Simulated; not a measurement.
# Y3Cr, HSE06: a self-consistent calculation at fixed positions

Program: an electronic-structure code (development build), plane waves with its own PAW datasets. The cell is a known structure type with other elements put in, then strained and with its atoms displaced. It was generated, and needn't be a real material.

## Input

Lengths are in Å, energies in eV and positions fractional. Keys for the starting density, mixing and convergence are left out.

```yaml
crystal:
  lattice:
    - [4.488424, -0.097126, -0.145618]
    - [-0.097126, 4.564207, 0.002651]
    - [-0.145618, 0.002651, 4.584773]
  atoms:
    - { symbol: "Y", position: [0.000514, 0.480958, 0.513849] }
    - { symbol: "Y", position: [0.507662, 0.991329, 0.517721] }
    - { symbol: "Y", position: [0.490907, 0.501982, 0.01063] }
    - { symbol: Cr, position: [0.987544, 0.994895, 0.997092] }
kpoints:
  mp_grid: { grid: [2, 2, 2], shift: [0, 0, 0] }
magnetization:
  spin_polarized: false
scf:
  occupations: { method: cold, width: 0.1236 }
hamiltonian:
  pseudopotentials: { kind: paw }
  xc: hse06
basis:
  ecutwfc: 420
```

## Result

The hybrid ran on the mesh above. Its free energy and density were then corrected to a 4×4×4 mesh, by adding the change that a PBE run showed between the two meshes.

- Free energy: -14926.3129 eV per cell, -3731.5782 eV per atom (its zero depends on the PAW datasets)
- Valence electrons: 47
- k-points at the start of the run: 8
- Spin: not polarised

Electrons near each atom are the smooth valence density's integral over a sphere (radii in Å: Y 1.40, Cr 1.40). The spheres may overlap, only waves up to 11 Å⁻¹ are summed, and the values aren't ionic charges.

| Atom | Electrons |
|---|---|
| Y 1 | 9.00 |
| Y 2 | 9.04 |
| Y 3 | 9.03 |
| Cr 4 | 13.09 |

Long-wave Fourier components of the smooth valence density, as its integral over the cell times exp(-iG·r), in electrons:

| h k l | d, Å | Re | Im |
|---|---|---|---|
| 0 0 1 | 4.578 | 4.07 | 1.23 |
| 0 1 0 | 4.561 | 4.05 | -0.02 |
| 1 0 0 | 4.479 | 3.99 | 0.82 |
| 1 0 -1 | 3.309 | 4.25 | -0.23 |
| 1 -1 0 | 3.266 | 4.22 | 2.12 |
| 0 1 -1 | 3.232 | 4.11 | 0.05 |
| 0 1 1 | 3.229 | 4.16 | 1.45 |
| 1 1 0 | 3.129 | 4.19 | 0.64 |
| 1 0 1 | 3.103 | 4.11 | 0.61 |
| 1 -1 -1 | 2.719 | 22.3 | 0.73 |
| 1 1 -1 | 2.640 | 21.5 | 2.68 |
| 1 -1 1 | 2.603 | 21.1 | -1.26 |
| 1 1 1 | 2.530 | 20.5 | 0.64 |
| 0 0 2 | 2.289 | 18.2 | -1.64 |

This state isn't known to be the ground state.
